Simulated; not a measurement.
# CoRe, a composed functional: a self-consistent calculation at fixed positions

Program: an electronic-structure code (development build), plane waves with its own PAW datasets. The system is an isolated atom, molecule or cluster in a periodic box.

## Input

Lengths are in Å, energies in eV and positions fractional. Keys for the starting density, mixing and convergence are left out.

```yaml
crystal:
  lattice:
    - [11.590009, 0.0, 0.0]
    - [0.0, 10.866518, 0.0]
    - [0.0, 0.0, 11.646741]
  atoms:
    - { symbol: Co, position: [0.599763776, 0.422171724, 0.395141848], spin: 3.0 }
    - { symbol: Re, position: [0.400236224, 0.577828276, 0.604858152], spin: 5.0 }
kpoints:
  mp_grid: { grid: [1, 1, 1], shift: [0.0, 0.0, 0.0] }
magnetization:
  spin_polarized: true
scf:
  occupations: { method: fermi_dirac }
hamiltonian:
  pseudopotentials: { kind: paw }
  xc: { exchange: r2scan, correlation: pbe }
basis:
  ecutwfc: 500
```

## Result

- Free energy: -15997.1903 eV per cell, -7998.5952 eV per atom (its zero depends on the PAW datasets)
- Energy extrapolated to zero smearing: -15997.1594 eV per cell
- Valence electrons: 32
- k-points at the start of the run: 1
- Spin: collinear
- Total spin moment of the cell: about 8.0 μB

Electrons near each atom are the smooth valence density's integral over a sphere (radii in Å: Co 1.39, Re 1.40). The spheres may overlap, only waves up to 11 Å⁻¹ are summed, and the values aren't ionic charges. The spin moments are the program's own, from other spheres that don't overlap.

| Atom | Electrons | Spin moment, μB |
|---|---|---|
| Co 1 | 15.78 | 2.59 |
| Re 2 | 12.93 | 4.81 |

Long-wave Fourier components of the smooth valence density, as its integral over the cell times exp(-iG·r), in electrons:

| h k l | d, Å | Re | Im |
|---|---|---|---|
| 0 0 1 | 11.647 | -24.4 | -1.49 |
| 1 0 0 | 11.590 | -25.0 | 1.43 |
| 0 1 0 | 10.867 | -27.1 | -1.16 |
| 1 0 1 | 8.215 | 29.8 | 0.08 |
| 1 0 -1 | 8.215 | 8.46 | -2.59 |
| 0 1 1 | 7.945 | 12.2 | 2.47 |
| 0 1 -1 | 7.945 | 29.3 | -0.45 |
| 1 1 0 | 7.927 | 29.4 | -0.36 |
| 1 -1 0 | 7.927 | 13.1 | -2.43 |
| 1 1 1 | 6.553 | -24.9 | -1.43 |
| 1 1 -1 | 6.553 | -20.1 | 2.06 |
| 1 -1 1 | 6.553 | -25.8 | 1.27 |
| 1 -1 -1 | 6.553 | 5.64 | 2.91 |
| 0 0 2 | 5.823 | 7.06 | 2.97 |

This state isn't known to be the ground state.
